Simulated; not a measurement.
# Cd4Ni3Ir, a composed functional: a self-consistent calculation at fixed positions

Program: an electronic-structure code (development build), plane waves with its own PAW datasets. The cell is a crystal's, with a point defect. It was generated, and needn't be a real material.

## Input

Lengths are in Å, energies in eV and positions fractional. Keys for the starting density, mixing and convergence are left out.

```yaml
crystal:
  lattice:
    - [-2.401135, 4.762644, 2.415472]
    - [2.400966, -2.35551, 4.779152]
    - [2.405389, 2.378746, 0.009406]
  atoms:
    - { symbol: Cd, position: [0.997871, 0.971848, 0.96082] }
    - { symbol: Cd, position: [0.971048, 0.485993, 0.584573] }
    - { symbol: Cd, position: [0.49499, 0.7306, 0.747057] }
    - { symbol: Cd, position: [0.491047, 0.269174, 0.276862] }
    - { symbol: Ni, position: [0.248774, 0.37214, 0.886218] }
    - { symbol: Ni, position: [0.18777, 0.861915, 0.383878] }
    - { symbol: Ir, position: [0.75032, 0.127233, 0.559433] }
    - { symbol: Ni, position: [0.802474, 0.644176, 0.083853] }
kpoints:
  mp_grid: { grid: [3, 3, 6], shift: [0.5, 0.5, 0.5] }
magnetization:
  spin_polarized: false
scf:
  occupations: { method: fermi_dirac }
  lower_state_search: "off"
hamiltonian:
  pseudopotentials: { kind: paw }
  xc: { exchange: r2scan, correlation: pbe }
basis:
  ecutwfc: 500
```

## Result

- Free energy: -62540.6913 eV per cell, -7817.5864 eV per atom (its zero depends on the PAW datasets)
- Energy extrapolated to zero smearing: -62540.6396 eV per cell
- Valence electrons: 151
- k-points at the start of the run: 27
- Spin: not polarised

Electrons near each atom are the smooth valence density's integral over a sphere (radii in Å: Cd 1.40, Ni 1.38, Ir 1.40). The spheres may overlap, only waves up to 11 Å⁻¹ are summed, and the values aren't ionic charges.

| Atom | Electrons |
|---|---|
| Cd 1 | 20.01 |
| Cd 2 | 19.83 |
| Cd 3 | 19.19 |
| Cd 4 | 19.47 |
| Ni 5 | 18.15 |
| Ni 6 | 18.29 |
| Ir 7 | 16.62 |
| Ni 8 | 18.87 |

Long-wave Fourier components of the smooth valence density, as its integral over the cell times exp(-iG·r), in electrons:

| h k l | d, Å | Re | Im |
|---|---|---|---|
| 0 1 0 | 5.760 | -5.29 | 4.83 |
| 1 0 0 | 5.538 | 11.5 | 0.22 |
| 1 -1 0 | 4.378 | 7.33 | -10.9 |
| 1 1 0 | 3.692 | 1.45 | 8.13 |
| 0 0 1 | 3.240 | 1.22 | 7.50 |
| 1 0 1 | 3.230 | 6.04 | 3.16 |
| 0 1 1 | 2.898 | -7.77 | -2.91 |
| 0 2 0 | 2.880 | -6.44 | 10.7 |
| 1 -1 1 | 2.866 | 1.11 | 0.53 |
| 1 1 1 | 2.770 | 2.02 | -4.49 |
| 2 0 0 | 2.769 | 7.77 | 5.74 |
| 0 1 -1 | 2.756 | 1.54 | 14.1 |
| 1 -2 0 | 2.752 | 0.84 | -4.77 |
| 2 -1 0 | 2.678 | -0.73 | -16.9 |

This state isn't known to be the ground state.
